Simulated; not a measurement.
# Ge4Ti2Gd4, PBE +U: a self-consistent calculation at fixed positions

Program: an electronic-structure code (development build), plane waves with its own PAW datasets. The cell is a known structure type with other elements put in, at an estimated volume. It was generated, and needn't be a real material.

## Input

Lengths are in Å, energies in eV and positions fractional. Keys for the starting density, mixing and convergence are left out.

```yaml
crystal:
  lattice:
    - [7.1825786, 0.0, 0.0]
    - [0.0, 7.1825786, 0.0]
    - [0.0, 0.0, 4.218915]
  atoms:
    - { symbol: Ge, position: [0.12245, 0.62245, 0.5], spin: 0.0 }
    - { symbol: Ge, position: [0.37755, 0.12245, 0.5], spin: 0.0 }
    - { symbol: Ge, position: [0.87755, 0.37755, 0.5], spin: 0.0 }
    - { symbol: Ge, position: [0.62245, 0.87755, 0.5], spin: 0.0 }
    - { symbol: Ti, position: [0.0, 0.0, 0.5], spin: 1.0 }
    - { symbol: Ti, position: [0.5, 0.5, 0.5], spin: 1.0 }
    - { symbol: Gd, position: [0.17746, 0.32254, 0.0], spin: 7.0 }
    - { symbol: Gd, position: [0.67746, 0.17746, 0.0], spin: 7.0 }
    - { symbol: Gd, position: [0.82254, 0.67746, 0.0], spin: 7.0 }
    - { symbol: Gd, position: [0.32254, 0.82254, 0.0], spin: 7.0 }
kpoints:
  mp_grid: { grid: [3, 3, 4], shift: [0.5, 0.5, 0.5] }
magnetization:
  spin_polarized: true
scf:
  occupations: { method: fermi_dirac }
  lower_state_search: full
hamiltonian:
  pseudopotentials: { kind: paw }
  xc: pbe
  hubbard:
    projectors: all-electron-ortho-atomic
    sites:
      - { species: Gd, l: f, u_eff: 3.31 }
      - { species: Ti, l: d, u_eff: 6.81 }
basis:
  ecutwfc: 420
```

## Result

- Free energy: -59507.3853 eV per cell, -5950.7385 eV per atom (its zero depends on the PAW datasets)
- Energy extrapolated to zero smearing: -59507.3263 eV per cell
- Valence electrons: 152
- k-points at the start of the run: 18 (the crystal's symmetry wasn't imposed)
- Spin: collinear
- Total spin moment of the cell: about 3.9 μB

Electrons near each atom are the smooth valence density's integral over a sphere (radii in Å: Ge 1.40, Ti 1.40, Gd 1.40). The spheres may overlap, only waves up to 11 Å⁻¹ are summed, and the values aren't ionic charges. The spin moments are the program's own, from other spheres that don't overlap.

| Atom | Electrons | Spin moment, μB |
|---|---|---|
| Ge 1 | 13.27 | -0.02 |
| Ge 2 | 13.27 | 0.00 |
| Ge 3 | 13.27 | -0.02 |
| Ge 4 | 13.27 | 0.00 |
| Ti 5 | 10.52 | 1.62 |
| Ti 6 | 10.52 | 1.62 |
| Gd 7 | 15.80 | 7.09 |
| Gd 8 | 15.81 | -7.09 |
| Gd 9 | 15.80 | 7.09 |
| Gd 10 | 15.81 | -7.09 |

Long-wave Fourier components of the smooth valence density, as its integral over the cell times exp(-iG·r), in electrons:

| h k l | d, Å | Re | Im |
|---|---|---|---|
| 1 1 0 | 5.079 | -16.7 | 0.00 |
| 1 -1 0 | 5.079 | -16.6 | 0.00 |
| 0 0 1 | 4.219 | -10.8 | 0.00 |
| 0 2 0 | 3.591 | -11.5 | 0.00 |
| 2 0 0 | 3.591 | -11.5 | 0.00 |
| 1 1 1 | 3.245 | -3.02 | 0.00 |
| 1 1 -1 | 3.245 | -3.02 | 0.00 |
| 1 -1 1 | 3.245 | -2.98 | 0.00 |
| 1 -1 -1 | 3.245 | -2.98 | 0.00 |
| 1 2 0 | 3.212 | 2.92 | 0.00 |
| 1 -2 0 | 3.212 | -2.98 | 0.00 |
| 2 1 0 | 3.212 | -2.92 | 0.00 |
| 2 -1 0 | 3.212 | 2.98 | 0.00 |
| 0 2 1 | 2.735 | -37.8 | 0.00 |

This state isn't known to be the ground state.
